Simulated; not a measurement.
# NbN, HSE06: a self-consistent calculation at fixed positions

Program: an electronic-structure code (development build), plane waves with its own PAW datasets. The cell is a known structure type with other elements put in, at an estimated volume. It was generated, and needn't be a real material.

## Input

Lengths are in Å, energies in eV and positions fractional. Keys for the starting density, mixing and convergence are left out.

```yaml
crystal:
  lattice:
    - [0.0, 2.216378, 2.216378]
    - [2.216378, 0.0, 2.216378]
    - [2.216378, 2.216378, 0.0]
  atoms:
    - { symbol: Nb, position: [0.5, 0.5, 0.5], spin: 1.0 }
    - { symbol: "N", position: [0.0, 0.0, 0.0] }
kpoints:
  mp_grid: { grid: [4, 4, 4], shift: [0, 0, 0] }
magnetization:
  spin_polarized: true
scf:
  occupations: { method: fermi_dirac }
hamiltonian:
  pseudopotentials: { kind: paw }
  xc: hse06
basis:
  ecutwfc: 420
```

## Result

The hybrid ran on the mesh above. Its free energy and density were then corrected to a 7×7×7 mesh, by adding the change that a PBE run showed between the two meshes.

- Free energy: -4940.1417 eV per cell, -2470.0708 eV per atom (its zero depends on the PAW datasets)
- Valence electrons: 18
- k-points at the start of the run: 8
- Spin: collinear, with every site's spin moment under 0.01 μB

Electrons near each atom are the smooth valence density's integral over a sphere (radii in Å: Nb 1.40, N 1.02). The spheres may overlap, only waves up to 11 Å⁻¹ are summed, and the values aren't ionic charges.

| Atom | Electrons |
|---|---|
| Nb 1 | 11.62 |
| N 2 | 5.08 |

Long-wave Fourier components of the smooth valence density, as its integral over the cell times exp(-iG·r), in electrons:

| h k l | d, Å | Re | Im |
|---|---|---|---|
| 0 0 1 | 2.559 | -2.58 | 0.00 |
| 0 1 0 | 2.559 | -2.58 | 0.00 |
| 1 0 0 | 2.559 | -2.58 | 0.00 |
| 1 1 1 | 2.559 | -2.58 | 0.00 |
| 0 1 1 | 2.216 | 6.87 | 0.00 |
| 1 0 1 | 2.216 | 6.87 | 0.00 |
| 1 1 0 | 2.216 | 6.87 | 0.00 |
| 0 1 -1 | 1.567 | 3.22 | 0.00 |
| 1 0 -1 | 1.567 | 3.22 | 0.00 |
| 1 1 2 | 1.567 | 3.22 | 0.00 |
| 1 2 1 | 1.567 | 3.22 | 0.00 |
| 1 -1 0 | 1.567 | 3.22 | 0.00 |
| 2 1 1 | 1.567 | 3.22 | 0.00 |
| 0 1 2 | 1.337 | -0.47 | 0.00 |

This state isn't known to be the ground state.
